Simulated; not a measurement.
# As3PCd4Ca2, LDA: a self-consistent calculation at fixed positions

Program: an electronic-structure code (development build), plane waves with its own PAW datasets. The cell is a crystal's, with a point defect. It was generated, and needn't be a real material.

## Input

Lengths are in Å, energies in eV and positions fractional. Keys for the starting density, mixing and convergence are left out.

```yaml
crystal:
  lattice:
    - [6.639033, 3.605165, -0.079166]
    - [-2.283682, 3.727571, 0.025046]
    - [4.376109, -0.063106, 7.494903]
  atoms:
    - { symbol: As, position: [0.035156, 0.698296, 0.282108] }
    - { symbol: P, position: [0.545023, 0.128222, 0.292563] }
    - { symbol: As, position: [0.460084, 0.944879, 0.76187] }
    - { symbol: As, position: [0.938076, 0.353951, 0.746243] }
    - { symbol: Cd, position: [0.360823, 0.312897, 0.621041] }
    - { symbol: Cd, position: [0.855784, 0.894083, 0.652133] }
    - { symbol: Cd, position: [0.122776, 0.229476, 0.382898] }
    - { symbol: Cd, position: [0.67717, 0.738925, 0.331629] }
    - { symbol: Ca, position: [0.011086, 0.069508, 0.011012] }
    - { symbol: Ca, position: [0.498357, 0.495891, 0.036021] }
kpoints:
  mp_grid: { grid: [3, 4, 3], shift: [0.0, 0.0, 0.0] }
magnetization:
  spin_polarized: false
scf:
  occupations: { method: fermi_dirac }
  lower_state_search: "off"
hamiltonian:
  pseudopotentials: { kind: paw }
  xc: lda
basis:
  ecutwfc: 420
```

## Result

- Free energy: -51066.2050 eV per cell, -5106.6205 eV per atom (its zero depends on the PAW datasets)
- Energy extrapolated to zero smearing: -51066.1951 eV per cell
- Valence electrons: 150
- k-points at the start of the run: 19
- Spin: not polarised

Electrons near each atom are the smooth valence density's integral over a sphere (radii in Å: As 1.40, P 1.39, Cd 1.40, Ca 1.40). The spheres may overlap, only waves up to 11 Å⁻¹ are summed, and the values aren't ionic charges.

| Atom | Electrons |
|---|---|
| As 1 | 14.26 |
| P 2 | 4.71 |
| As 3 | 14.06 |
| As 4 | 14.46 |
| Cd 5 | 18.80 |
| Cd 6 | 19.10 |
| Cd 7 | 18.87 |
| Cd 8 | 19.02 |
| Ca 9 | 8.35 |
| Ca 10 | 8.36 |

Long-wave Fourier components of the smooth valence density, as its integral over the cell times exp(-iG·r), in electrons:

| h k l | d, Å | Re | Im |
|---|---|---|---|
| 0 0 1 | 7.545 | -32.9 | 6.92 |
| 1 0 0 | 6.802 | 13.3 | 3.24 |
| 1 0 1 | 6.694 | -6.53 | -6.71 |
| 1 0 -1 | 4.224 | -5.72 | 10.9 |
| 0 1 0 | 4.205 | 9.03 | -4.28 |
| 0 1 -1 | 4.182 | -22.7 | -7.84 |
| 1 0 2 | 4.147 | -6.67 | -4.52 |
| 1 -1 1 | 3.866 | -27.7 | -17.7 |
| 0 0 2 | 3.773 | -34.3 | 1.87 |
| 2 0 1 | 3.772 | -44.1 | 5.57 |
| 1 1 0 | 3.696 | -31.8 | 2.14 |
| 1 -1 0 | 3.468 | 36.8 | 11.9 |
| 1 -1 2 | 3.414 | 18.4 | -10.5 |
| 2 0 0 | 3.401 | 26.8 | 8.64 |

This state isn't known to be the ground state.
